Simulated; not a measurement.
# Co3Mo, PBE: a self-consistent calculation at fixed positions

Program: an electronic-structure code (development build), plane waves with its own PAW datasets. The cell is a known structure type with other elements put in, then strained and with its atoms displaced. It was generated, and needn't be a real material.

## Input

Lengths are in Å, energies in eV and positions fractional. Keys for the starting density, mixing and convergence are left out.

```yaml
crystal:
  lattice:
    - [3.683021, -0.016027, -0.034784]
    - [-0.016027, 3.736815, 0.026739]
    - [-0.034784, 0.026739, 3.688213]
  atoms:
    - { symbol: Co, position: [0.992842, 0.475066, 0.494636] }
    - { symbol: Co, position: [0.497639, 0.968823, 0.495362] }
    - { symbol: Co, position: [0.44705, 0.551884, 0.036018] }
    - { symbol: Mo, position: [0.027088, 0.05701, 0.9905] }
kpoints:
  mp_grid: { grid: [5, 5, 5], shift: [0.5, 0.5, 0.0] }
magnetization:
  spin_polarized: false
scf:
  occupations: { method: fermi_dirac }
  lower_state_search: "off"
hamiltonian:
  pseudopotentials: { kind: paw }
  xc: pbe
basis:
  ecutwfc: 420
```

## Result

- Free energy: -20333.7945 eV per cell, -5083.4486 eV per atom (its zero depends on the PAW datasets)
- Energy extrapolated to zero smearing: -20333.7171 eV per cell
- Valence electrons: 65
- k-points at the start of the run: 63
- Spin: not polarised

Electrons near each atom are the smooth valence density's integral over a sphere (radii in Å: Co 1.39, Mo 1.40). The spheres may overlap, only waves up to 11 Å⁻¹ are summed, and the values aren't ionic charges.

| Atom | Electrons |
|---|---|
| Co 1 | 17.03 |
| Co 2 | 16.97 |
| Co 3 | 17.09 |
| Mo 4 | 12.81 |

Long-wave Fourier components of the smooth valence density, as its integral over the cell times exp(-iG·r), in electrons:

| h k l | d, Å | Re | Im |
|---|---|---|---|
| 0 1 0 | 3.736 | -4.52 | 1.69 |
| 0 0 1 | 3.687 | -4.95 | -3.42 |
| 1 0 0 | 3.682 | -3.97 | -5.71 |
| 0 1 1 | 2.643 | -3.58 | 3.82 |
| 1 -1 0 | 2.634 | -7.43 | 11.9 |
| 1 0 -1 | 2.631 | -3.49 | -8.05 |
| 1 1 0 | 2.612 | -5.52 | -8.03 |
| 0 1 -1 | 2.606 | -5.55 | -1.96 |
| 1 0 1 | 2.582 | -5.08 | -2.38 |
| 1 -1 -1 | 2.167 | 31.4 | 4.90 |
| 1 1 -1 | 2.135 | 33.6 | 3.15 |
| 1 1 1 | 2.128 | 33.5 | 0.38 |
| 1 -1 1 | 2.120 | 33.5 | 3.07 |
| 0 2 0 | 1.868 | 26.7 | -1.70 |

This state isn't known to be the ground state.
